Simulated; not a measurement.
# TiPbO3, PBEsol: a self-consistent calculation at fixed positions

Program: an electronic-structure code (development build), plane waves with its own PAW datasets. The cell matches entry 1525905 of the Crystallography Open Database, at 1.038 times its volume per atom.

## Input

Lengths are in Å, energies in eV and positions fractional. Keys for the starting density, mixing and convergence are left out.

```yaml
crystal:
  lattice:
    - [3.94880878, 0.0, 0.0]
    - [0.0, 3.94880878, 0.0]
    - [0.0, 0.0, 4.2026278]
  atoms:
    - { symbol: Ti, position: [0.0, 0.0, 0.0337] }
    - { symbol: Pb, position: [0.5, 0.5, 0.5] }
    - { symbol: O, position: [0.0, 0.0, 0.6088] }
    - { symbol: O, position: [0.5, 0.0, 0.1123] }
    - { symbol: O, position: [0.0, 0.5, 0.1123] }
kpoints:
  mp_grid: { grid: [5, 5, 4], shift: [0.0, 0.0, 0.0] }
magnetization:
  spin_polarized: false
scf:
  occupations: { method: cold, width: 0.0318 }
  lower_state_search: "off"
hamiltonian:
  pseudopotentials: { kind: paw }
  xc: pbesol
basis:
  ecutwfc: 420
```

## Result

- Free energy: -15915.5171 eV per cell, -3183.1034 eV per atom (its zero depends on the PAW datasets)
- Energy extrapolated to zero smearing: -15915.5171 eV per cell
- Valence electrons: 44
- k-points at the start of the run: 18
- Spin: not polarised

Electrons near each atom are the smooth valence density's integral over a sphere (radii in Å: Ti 1.40, Pb 1.40, O 0.95). The spheres may overlap, only waves up to 11 Å⁻¹ are summed, and the values aren't ionic charges.

| Atom | Electrons |
|---|---|
| Ti 1 | 11.87 |
| Pb 2 | 11.80 |
| O 3 | 5.65 |
| O 4 | 5.66 |
| O 5 | 5.66 |

Long-wave Fourier components of the smooth valence density, as its integral over the cell times exp(-iG·r), in electrons:

| h k l | d, Å | Re | Im |
|---|---|---|---|
| 0 0 1 | 4.203 | 2.85 | -5.29 |
| 0 1 0 | 3.949 | 4.33 | 0.00 |
| 1 0 0 | 3.949 | 4.33 | 0.00 |
| 0 1 1 | 2.878 | 10.5 | 1.30 |
| 0 1 -1 | 2.878 | 10.5 | -1.30 |
| 1 0 1 | 2.878 | 10.5 | 1.30 |
| 1 0 -1 | 2.878 | 10.5 | -1.30 |
| 1 1 0 | 2.792 | 9.36 | 0.00 |
| 1 -1 0 | 2.792 | 9.36 | 0.00 |
| 1 1 1 | 2.326 | -8.21 | 5.85 |
| 1 1 -1 | 2.326 | -8.21 | -5.85 |
| 1 -1 1 | 2.326 | -8.21 | 5.85 |
| 1 -1 -1 | 2.326 | -8.21 | -5.85 |
| 0 0 2 | 2.101 | 10.9 | -11.6 |

This state isn't known to be the ground state.
